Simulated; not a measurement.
# CS2Br6Sb, PBE: a self-consistent calculation at fixed positions

Program: an electronic-structure code (development build), plane waves with its own PAW datasets. The cell is a slab in vacuum. It was generated, and needn't be a real material.

## Input

Lengths are in Å, energies in eV and positions fractional. Keys for the starting density, mixing and convergence are left out.

```yaml
crystal:
  lattice:
    - [7.379184, 0.0, 0.0]
    - [-3.774204, 6.375413, 0.0]
    - [0.0, 0.0, 19.73048392]
  atoms:
    - { symbol: C, position: [0.554159, 0.339538, 0.46797045] }
    - { symbol: S, position: [0.713042, 0.404312, 0.41830111] }
    - { symbol: S, position: [0.433543, 0.275045, 0.53341237] }
    - { symbol: Br, position: [0.395923, 0.761107, 0.541034] }
    - { symbol: Br, position: [0.736592, 0.889144, 0.40133138] }
    - { symbol: Sb, position: [0.120286, 0.608079, 0.62946134] }
    - { symbol: Br, position: [0.194782, 0.41046, 0.37053866] }
    - { symbol: Br, position: [0.917562, 0.740424, 0.57917807] }
    - { symbol: Br, position: [0.175844, 0.911411, 0.37161527] }
    - { symbol: Br, position: [0.96449, 0.301508, 0.57228192] }
kpoints:
  mp_grid: { grid: [3, 3, 1], shift: [0.0, 0.5, 0.0] }
magnetization:
  spin_polarized: false
scf:
  occupations: { method: fermi_dirac }
hamiltonian:
  pseudopotentials: { kind: paw }
  xc: pbe
basis:
  ecutwfc: 420
efield:
  axis: 3
  dipole_correction: true
```

## Result

- Free energy: -25235.5348 eV per cell, -2523.5535 eV per atom (its zero depends on the PAW datasets)
- Energy extrapolated to zero smearing: -25235.3601 eV per cell
- Valence electrons: 73
- k-points at the start of the run: 5
- Spin: not polarised

Electrons near each atom are the smooth valence density's integral over a sphere (radii in Å: C 1.06, S 1.32, Br 1.40, Sb 1.40). The spheres may overlap, only waves up to 11 Å⁻¹ are summed, and the values aren't ionic charges.

| Atom | Electrons |
|---|---|
| C 1 | 4.74 |
| S 2 | 5.98 |
| S 3 | 5.80 |
| Br 4 | 6.08 |
| Br 5 | 5.75 |
| Sb 6 | 13.32 |
| Br 7 | 5.75 |
| Br 8 | 6.14 |
| Br 9 | 5.74 |
| Br 10 | 6.24 |

Long-wave Fourier components of the smooth valence density, as its integral over the cell times exp(-iG·r), in electrons:

| h k l | d, Å | Re | Im |
|---|---|---|---|
| 0 0 1 | 19.730 | -58.7 | 2.27 |
| 0 0 2 | 9.865 | 25.2 | -4.80 |
| 0 0 3 | 6.577 | 7.36 | 6.93 |
| 1 -1 0 | 6.423 | -11.4 | -2.48 |
| 0 1 0 | 6.375 | -14.0 | 7.19 |
| 1 0 0 | 6.350 | 10.5 | -9.09 |
| 1 -1 1 | 6.108 | 6.94 | -8.48 |
| 1 -1 -1 | 6.108 | 8.70 | 14.3 |
| 0 1 1 | 6.067 | 4.31 | -12.4 |
| 0 1 -1 | 6.067 | 17.3 | 4.23 |
| 1 0 1 | 6.045 | -1.46 | 12.6 |
| 1 0 -1 | 6.045 | -9.41 | -2.62 |
| 1 -1 2 | 5.383 | 2.01 | 11.7 |
| 1 -1 -2 | 5.383 | -1.58 | -19.3 |

This state isn't known to be the ground state.
